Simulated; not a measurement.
# Rb2O4Eu2, PBE +U: a self-consistent calculation at fixed positions

Program: an electronic-structure code (development build), plane waves with its own PAW datasets. The cell is a known structure type with other elements put in, at an estimated volume. It was generated, and needn't be a real material.

## Input

Lengths are in Å, energies in eV and positions fractional. Keys for the starting density, mixing and convergence are left out.

```yaml
crystal:
  lattice:
    - [1.76901449, 1.02134092, 6.57450128]
    - [-1.76901449, 3.06402376, 0.0]
    - [5.30704348, -1.02134092, -6.57450128]
  atoms:
    - { symbol: Rb, position: [0.0, 0.0, 0.0], spin: 0.0 }
    - { symbol: Rb, position: [0.5, 0.0, 0.5], spin: 0.0 }
    - { symbol: O, position: [0.446, 0.777, 0.777], spin: 0.0 }
    - { symbol: O, position: [0.946, 0.777, 0.277], spin: 0.0 }
    - { symbol: O, position: [0.054, 0.223, 0.723], spin: 0.0 }
    - { symbol: O, position: [0.554, 0.223, 0.223], spin: 0.0 }
    - { symbol: Eu, position: [0.0, 0.5, 0.5], spin: 7.0 }
    - { symbol: Eu, position: [0.5, 0.5, 0.0], spin: 7.0 }
kpoints:
  mp_grid: { grid: [4, 6, 3], shift: [0.0, 0.0, 0.0] }
magnetization:
  spin_polarized: true
scf:
  occupations: { method: fermi_dirac }
hamiltonian:
  pseudopotentials: { kind: paw }
  xc: pbe
  hubbard:
    projectors: all-electron-ortho-atomic
    sites:
      - { species: Eu, l: f, u_eff: 3.63 }
      - { species: O, l: p, u_eff: 0.0 }
    v: [{ species: [Eu, O], l: [f, p], v: 1.32, r_cut: 2.79 }]
basis:
  ecutwfc: 420
```

## Result

- Free energy: -26345.0257 eV per cell, -3293.1282 eV per atom (its zero depends on the PAW datasets)
- Energy extrapolated to zero smearing: -26345.0256 eV per cell
- Valence electrons: 76
- k-points at the start of the run: 38 (the crystal's symmetry wasn't imposed)
- Spin: collinear
- Total spin moment of the cell: about 12.0 μB

Electrons near each atom are the smooth valence density's integral over a sphere (radii in Å: Rb 1.40, O 0.95, Eu 1.40). The spheres may overlap, only waves up to 11 Å⁻¹ are summed, and the values aren't ionic charges. The spin moments are the program's own, from other spheres that don't overlap.

| Atom | Electrons | Spin moment, μB |
|---|---|---|
| Rb 1 | 7.51 | 0.00 |
| Rb 2 | 7.51 | 0.00 |
| O 3 | 5.66 | -0.08 |
| O 4 | 5.66 | -0.08 |
| O 5 | 5.66 | -0.08 |
| O 6 | 5.66 | -0.08 |
| Eu 7 | 14.90 | 5.95 |
| Eu 8 | 14.90 | 5.95 |

Long-wave Fourier components of the smooth valence density, as its integral over the cell times exp(-iG·r), in electrons:

| h k l | d, Å | Re | Im |
|---|---|---|---|
| 1 0 -1 | 6.574 | -26.0 | 0.00 |
| 2 0 -2 | 3.287 | 19.7 | 0.00 |
| 0 1 0 | 3.028 | -7.75 | 0.00 |
| 1 0 1 | 3.028 | -7.75 | 0.00 |
| 0 1 -2 | 3.028 | -7.75 | 0.00 |
| 1 1 -1 | 2.926 | 9.87 | 0.00 |
| 0 0 2 | 2.926 | 9.87 | 0.00 |
| 1 -1 1 | 2.926 | 9.87 | 0.00 |
| 1 -1 -1 | 2.603 | 36.4 | 0.00 |
| 2 0 0 | 2.603 | 36.4 | 0.00 |
| 1 1 -3 | 2.603 | 36.4 | 0.00 |
| 2 1 -2 | 2.420 | 1.85 | 0.00 |
| 1 0 -3 | 2.420 | 1.85 | 0.00 |
| 2 -1 0 | 2.420 | 1.85 | 0.00 |

This state isn't known to be the ground state.
